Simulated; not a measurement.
# Mg4Te8, PBE: a self-consistent calculation at fixed positions

Program: an electronic-structure code (development build), plane waves with its own PAW datasets. The cell is strained, with displaced atoms. It was generated, and needn't be a real material.

## Input

Lengths are in Å, energies in eV and positions fractional. Keys for the starting density, mixing and convergence are left out.

```yaml
crystal:
  lattice:
    - [7.099798, -0.000691, -0.002465]
    - [-0.000691, 7.098774, -0.000974]
    - [-0.002465, -0.000974, 7.09596]
  atoms:
    - { symbol: Mg, position: [0.964917, 0.010249, 0.023506] }
    - { symbol: Mg, position: [0.476628, 0.041021, 0.526734] }
    - { symbol: Mg, position: [0.503639, 0.464489, 0.02735] }
    - { symbol: Mg, position: [0.005572, 0.519232, 0.46181] }
    - { symbol: Te, position: [0.376811, 0.360286, 0.408478] }
    - { symbol: Te, position: [0.10914, 0.567796, 0.888567] }
    - { symbol: Te, position: [0.916297, 0.097618, 0.665956] }
    - { symbol: Te, position: [0.577409, 0.892607, 0.135699] }
    - { symbol: Te, position: [0.630094, 0.641746, 0.609151] }
    - { symbol: Te, position: [0.917081, 0.416328, 0.134022] }
    - { symbol: Te, position: [0.08147, 0.880657, 0.41624] }
    - { symbol: Te, position: [0.424081, 0.109447, 0.91034] }
kpoints:
  mp_grid: { grid: [3, 3, 3], shift: [0.5, 0.5, 0.5] }
magnetization:
  spin_polarized: false
scf:
  occupations: { method: fermi_dirac }
  lower_state_search: "off"
hamiltonian:
  pseudopotentials: { kind: paw }
  xc: pbe
basis:
  ecutwfc: 420
```

## Result

- Free energy: -63538.4055 eV per cell, -5294.8671 eV per atom (its zero depends on the PAW datasets)
- Energy extrapolated to zero smearing: -63538.3969 eV per cell
- Valence electrons: 168
- k-points at the start of the run: 14
- Spin: not polarised

Electrons near each atom are the smooth valence density's integral over a sphere (radii in Å: Mg 1.40, Te 1.40). The spheres may overlap, only waves up to 11 Å⁻¹ are summed, and the values aren't ionic charges.

| Atom | Electrons |
|---|---|
| Mg 1 | 8.82 |
| Mg 2 | 8.95 |
| Mg 3 | 8.81 |
| Mg 4 | 9.06 |
| Te 5 | 14.16 |
| Te 6 | 14.23 |
| Te 7 | 14.18 |
| Te 8 | 14.25 |
| Te 9 | 14.01 |
| Te 10 | 14.35 |
| Te 11 | 14.21 |
| Te 12 | 14.32 |

Long-wave Fourier components of the smooth valence density, as its integral over the cell times exp(-iG·r), in electrons:

| h k l | d, Å | Re | Im |
|---|---|---|---|
| 1 0 0 | 7.100 | 2.77 | -0.67 |
| 0 1 0 | 7.099 | 0.83 | -3.59 |
| 0 0 1 | 7.096 | -0.54 | -1.64 |
| 1 0 -1 | 5.021 | -1.61 | 2.18 |
| 1 -1 0 | 5.020 | -0.46 | -1.36 |
| 1 1 0 | 5.019 | -15.1 | 7.95 |
| 0 1 -1 | 5.019 | -2.79 | -12.1 |
| 0 1 1 | 5.018 | 0.18 | -0.68 |
| 1 0 1 | 5.017 | -4.43 | 3.78 |
| 1 1 -1 | 4.099 | -7.16 | -5.55 |
| 1 -1 -1 | 4.099 | -14.0 | 4.83 |
| 1 -1 1 | 4.098 | -21.3 | 13.2 |
| 1 1 1 | 4.096 | -8.56 | 5.48 |
| 2 0 0 | 3.550 | 59.2 | 3.41 |

This state isn't known to be the ground state.
